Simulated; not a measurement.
# Au6As2Se8, PBE: a self-consistent calculation at fixed positions

Program: an electronic-structure code (development build), plane waves with its own PAW datasets. The cell is a known structure type with other elements put in, then strained and with its atoms displaced. It was generated, and needn't be a real material.

## Input

Lengths are in Å, energies in eV and positions fractional. Keys for the starting density, mixing and convergence are left out.

```yaml
crystal:
  lattice:
    - [7.763402, 0.002739, -0.000317]
    - [0.00237, 6.701787, 0.002719]
    - [-0.000263, 0.002604, 6.422739]
  atoms:
    - { symbol: Au, position: [0.998928, 0.164774, 0.497378] }
    - { symbol: Au, position: [0.489251, 0.836967, 0.969232] }
    - { symbol: Au, position: [0.244738, 0.333731, 0.985241] }
    - { symbol: Au, position: [0.271204, 0.656672, 0.50704] }
    - { symbol: Au, position: [0.749182, 0.323602, 0.012811] }
    - { symbol: Au, position: [0.741957, 0.654341, 0.529546] }
    - { symbol: As, position: [0.005265, 0.833254, 0.006089] }
    - { symbol: As, position: [0.485939, 0.156501, 0.490252] }
    - { symbol: Se, position: [0.98359, 0.821112, 0.360086] }
    - { symbol: Se, position: [0.501995, 0.171281, 0.879847] }
    - { symbol: Se, position: [0.995506, 0.168365, 0.867508] }
    - { symbol: Se, position: [0.484291, 0.822808, 0.362571] }
    - { symbol: Se, position: [0.23834, 0.327752, 0.368497] }
    - { symbol: Se, position: [0.25834, 0.675263, 0.896753] }
    - { symbol: Se, position: [0.761979, 0.338626, 0.37391] }
    - { symbol: Se, position: [0.733969, 0.67871, 0.884943] }
kpoints:
  mp_grid: { grid: [3, 3, 3], shift: [0.5, 0.5, 0.5] }
magnetization:
  spin_polarized: false
scf:
  occupations: { method: fermi_dirac }
  lower_state_search: "off"
hamiltonian:
  pseudopotentials: { kind: paw }
  xc: pbe
basis:
  ecutwfc: 420
```

## Result

- Free energy: -132352.4961 eV per cell, -8272.0310 eV per atom (its zero depends on the PAW datasets)
- Energy extrapolated to zero smearing: -132352.4092 eV per cell
- Valence electrons: 272
- k-points at the start of the run: 14
- Spin: not polarised

Electrons near each atom are the smooth valence density's integral over a sphere (radii in Å: Au 1.40, As 1.40, Se 1.40). The spheres may overlap, only waves up to 11 Å⁻¹ are summed, and the values aren't ionic charges.

| Atom | Electrons |
|---|---|
| Au 1 | 18.30 |
| Au 2 | 18.54 |
| Au 3 | 18.23 |
| Au 4 | 18.23 |
| Au 5 | 18.24 |
| Au 6 | 18.22 |
| As 7 | 14.28 |
| As 8 | 14.11 |
| Se 9 | 15.34 |
| Se 10 | 15.54 |
| Se 11 | 15.50 |
| Se 12 | 15.53 |
| Se 13 | 15.49 |
| Se 14 | 15.78 |
| Se 15 | 15.54 |
| Se 16 | 15.60 |

Long-wave Fourier components of the smooth valence density, as its integral over the cell times exp(-iG·r), in electrons:

| h k l | d, Å | Re | Im |
|---|---|---|---|
| 1 0 0 | 7.763 | -2.71 | -1.98 |
| 0 1 0 | 6.702 | -4.07 | 0.19 |
| 0 0 1 | 6.423 | 3.86 | 1.54 |
| 1 1 0 | 5.075 | 1.42 | -12.8 |
| 1 -1 0 | 5.071 | -0.24 | 10.9 |
| 1 0 -1 | 4.949 | -5.45 | 4.44 |
| 1 0 1 | 4.949 | -6.99 | -6.30 |
| 0 1 1 | 4.639 | 0.84 | -1.57 |
| 0 1 -1 | 4.635 | 5.92 | -3.57 |
| 1 1 1 | 3.983 | 3.80 | 2.27 |
| 1 -1 -1 | 3.981 | -1.34 | -4.99 |
| 1 1 -1 | 3.981 | -3.37 | 8.17 |
| 1 -1 1 | 3.979 | -10.0 | 2.65 |
| 2 0 0 | 3.882 | -4.94 | 8.80 |

This state isn't known to be the ground state.
